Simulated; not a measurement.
# As8Sc4, PBE: a self-consistent calculation at fixed positions

Program: an electronic-structure code (development build), plane waves with its own PAW datasets. The cell is a known structure type with other elements put in, then strained and with its atoms displaced. It was generated, and needn't be a real material.

## Input

Lengths are in Å, energies in eV and positions fractional. Keys for the starting density, mixing and convergence are left out.

```yaml
crystal:
  lattice:
    - [5.513591, 0.025973, -0.046635]
    - [-2.734302, 4.804923, 0.064426]
    - [-0.076018, 0.077376, 9.094993]
  atoms:
    - { symbol: As, position: [0.002534, 0.985452, 0.002308] }
    - { symbol: As, position: [0.016084, 0.018071, 0.502792] }
    - { symbol: Sc, position: [0.321835, 0.650475, 0.060268] }
    - { symbol: Sc, position: [0.679506, 0.342294, 0.563254] }
    - { symbol: Sc, position: [0.344274, 0.673723, 0.431895] }
    - { symbol: Sc, position: [0.677667, 0.350728, 0.941705] }
    - { symbol: As, position: [0.828197, 0.666264, 0.265435] }
    - { symbol: As, position: [0.178117, 0.837863, 0.744543] }
    - { symbol: As, position: [0.31664, 0.156269, 0.247812] }
    - { symbol: As, position: [0.172158, 0.321318, 0.749901] }
    - { symbol: As, position: [0.829063, 0.163601, 0.254593] }
    - { symbol: As, position: [0.656256, 0.834021, 0.754304] }
kpoints:
  mp_grid: { grid: [4, 4, 2], shift: [0.0, 0.5, 0.0] }
magnetization:
  spin_polarized: false
scf:
  occupations: { method: fermi_dirac }
  lower_state_search: "off"
hamiltonian:
  pseudopotentials: { kind: paw }
  xc: pbe
basis:
  ecutwfc: 420
```

## Result

- Free energy: -47393.8240 eV per cell, -3949.4853 eV per atom (its zero depends on the PAW datasets)
- Energy extrapolated to zero smearing: -47393.6419 eV per cell
- Valence electrons: 164
- k-points at the start of the run: 16
- Spin: not polarised

Electrons near each atom are the smooth valence density's integral over a sphere (radii in Å: As 1.40, Sc 1.40). The spheres may overlap, only waves up to 11 Å⁻¹ are summed, and the values aren't ionic charges.

| Atom | Electrons |
|---|---|
| As 1 | 13.98 |
| As 2 | 14.03 |
| Sc 3 | 9.37 |
| Sc 4 | 9.38 |
| Sc 5 | 9.39 |
| Sc 6 | 9.37 |
| As 7 | 14.02 |
| As 8 | 14.02 |
| As 9 | 14.03 |
| As 10 | 14.02 |
| As 11 | 14.01 |
| As 12 | 14.00 |

Long-wave Fourier components of the smooth valence density, as its integral over the cell times exp(-iG·r), in electrons:

| h k l | d, Å | Re | Im |
|---|---|---|---|
| 0 0 1 | 9.093 | -1.39 | -0.30 |
| 0 1 0 | 4.817 | 21.0 | 0.10 |
| 1 0 0 | 4.805 | 20.5 | -2.14 |
| 1 -1 0 | 4.765 | 21.7 | -0.68 |
| 0 0 2 | 4.546 | -25.6 | 1.97 |
| 0 1 1 | 4.287 | -10.4 | 1.46 |
| 1 -1 -1 | 4.261 | 10.0 | 0.17 |
| 1 0 -1 | 4.259 | -11.2 | 1.24 |
| 1 0 1 | 4.237 | 10.5 | -2.09 |
| 0 1 -1 | 4.227 | 8.58 | 1.09 |
| 1 -1 1 | 4.181 | -9.42 | -1.01 |
| 0 1 2 | 3.335 | -4.44 | -1.39 |
| 1 -1 -2 | 3.328 | 1.60 | -2.50 |
| 1 0 -2 | 3.313 | 6.43 | 1.43 |

This state isn't known to be the ground state.
